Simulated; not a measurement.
# FeTi3O12Sr4, PBE +U: a self-consistent calculation at fixed positions

Program: an electronic-structure code (development build), plane waves with its own PAW datasets. The cell is a crystal's, with a point defect. It was generated, and needn't be a real material.

## Input

Lengths are in Å, energies in eV and positions fractional. Keys for the starting density, mixing and convergence are left out.

```yaml
crystal:
  lattice:
    - [3.96451786, 3.96451786, 0.0]
    - [-3.96451786, 3.96451786, 0.0]
    - [0.0, 0.0, 7.92903572]
  atoms:
    - { symbol: Fe, position: [0.0, 0.0, 0.0] }
    - { symbol: Ti, position: [0.0, 0.0, 0.5] }
    - { symbol: Ti, position: [0.5, 0.5, 0.0] }
    - { symbol: Ti, position: [0.5, 0.5, 0.5] }
    - { symbol: O, position: [0.263215792, 0.736784208, 0.0] }
    - { symbol: O, position: [0.25, 0.75, 0.5] }
    - { symbol: O, position: [0.736784208, 0.263215792, 0.0] }
    - { symbol: O, position: [0.75, 0.25, 0.5] }
    - { symbol: O, position: [0.263215792, 0.263215792, 0.0] }
    - { symbol: O, position: [0.25, 0.25, 0.5] }
    - { symbol: O, position: [0.736784208, 0.736784208, 0.0] }
    - { symbol: O, position: [0.75, 0.75, 0.5] }
    - { symbol: O, position: [0.0, 0.0, 0.263215792] }
    - { symbol: O, position: [0.0, 0.0, 0.736784208] }
    - { symbol: O, position: [0.5, 0.5, 0.25] }
    - { symbol: O, position: [0.5, 0.5, 0.75] }
    - { symbol: Sr, position: [0.5, 0.0, 0.25] }
    - { symbol: Sr, position: [0.5, 0.0, 0.75] }
    - { symbol: Sr, position: [0.0, 0.5, 0.25] }
    - { symbol: Sr, position: [0.0, 0.5, 0.75] }
kpoints:
  mp_grid: { grid: [3, 3, 3], shift: [0.5, 0.5, 0.0] }
magnetization:
  spin_polarized: true
  initial_magnetization: 4.0
scf:
  occupations: { method: fermi_dirac }
hamiltonian:
  pseudopotentials: { kind: paw }
  xc: pbe
  hubbard:
    projectors: all-electron-ortho-atomic
    sites: [{ species: Fe, l: d, u_eff: 6.26 }]
basis:
  ecutwfc: 420
total_charge: -2
```

## Result

- Free energy: -32968.7832 eV per cell, -1648.4392 eV per atom (its zero depends on the PAW datasets)
- Energy extrapolated to zero smearing: -32968.7812 eV per cell
- Valence electrons: 166
- k-points at the start of the run: 14 (the crystal's symmetry wasn't imposed)
- Spin: collinear
- Total spin moment of the cell: about 4.0 μB

Electrons near each atom are the smooth valence density's integral over a sphere (radii in Å: Fe 1.40, Ti 1.40, O 0.95, Sr 1.40). The spheres may overlap, only waves up to 11 Å⁻¹ are summed, and the values aren't ionic charges. The spin moments are the program's own, from other spheres that don't overlap.

| Atom | Electrons | Spin moment, μB |
|---|---|---|
| Fe 1 | 15.69 | 3.44 |
| Ti 2 | 12.27 | 0.01 |
| Ti 3 | 12.63 | 0.03 |
| Ti 4 | 11.92 | 0.00 |
| O 5 | 5.75 | 0.03 |
| O 6 | 5.74 | 0.00 |
| O 7 | 5.75 | 0.03 |
| O 8 | 5.74 | 0.00 |
| O 9 | 5.75 | 0.03 |
| O 10 | 5.74 | 0.00 |
| O 11 | 5.75 | 0.03 |
| O 12 | 5.74 | 0.00 |
| O 13 | 5.74 | 0.02 |
| O 14 | 5.74 | 0.02 |
| O 15 | 5.75 | 0.00 |
| O 16 | 5.75 | 0.00 |
| Sr 17 | 8.07 | 0.00 |
| Sr 18 | 8.07 | 0.00 |
| Sr 19 | 8.07 | 0.00 |
| Sr 20 | 8.07 | 0.00 |

Eigenvalues of the Hubbard occupation matrices (spin up; spin down):

- Fe 1 3d: 0.99 0.99 0.99 1.00 1.00; 0.04 0.04 0.10 0.12 0.97

Long-wave Fourier components of the smooth valence density, as its integral over the cell times exp(-iG·r), in electrons:

| h k l | d, Å | Re | Im |
|---|---|---|---|
| 0 0 1 | 7.929 | 3.35 | 0.00 |
| 0 1 0 | 5.607 | 2.36 | 0.00 |
| 1 0 0 | 5.607 | 2.33 | 0.00 |
| 0 1 1 | 4.578 | 1.50 | 0.00 |
| 0 1 -1 | 4.578 | 1.50 | 0.00 |
| 1 0 1 | 4.578 | 1.47 | 0.00 |
| 1 0 -1 | 4.578 | 1.47 | 0.00 |
| 1 1 0 | 3.965 | 35.3 | 0.00 |
| 1 -1 0 | 3.965 | 35.3 | 0.00 |
| 0 0 2 | 3.965 | 35.3 | 0.00 |
| 1 1 1 | 3.546 | 3.50 | 0.00 |
| 1 1 -1 | 3.546 | 3.50 | 0.00 |
| 1 -1 1 | 3.546 | 3.50 | 0.00 |
| 1 -1 -1 | 3.546 | 3.50 | 0.00 |

This state isn't known to be the ground state.
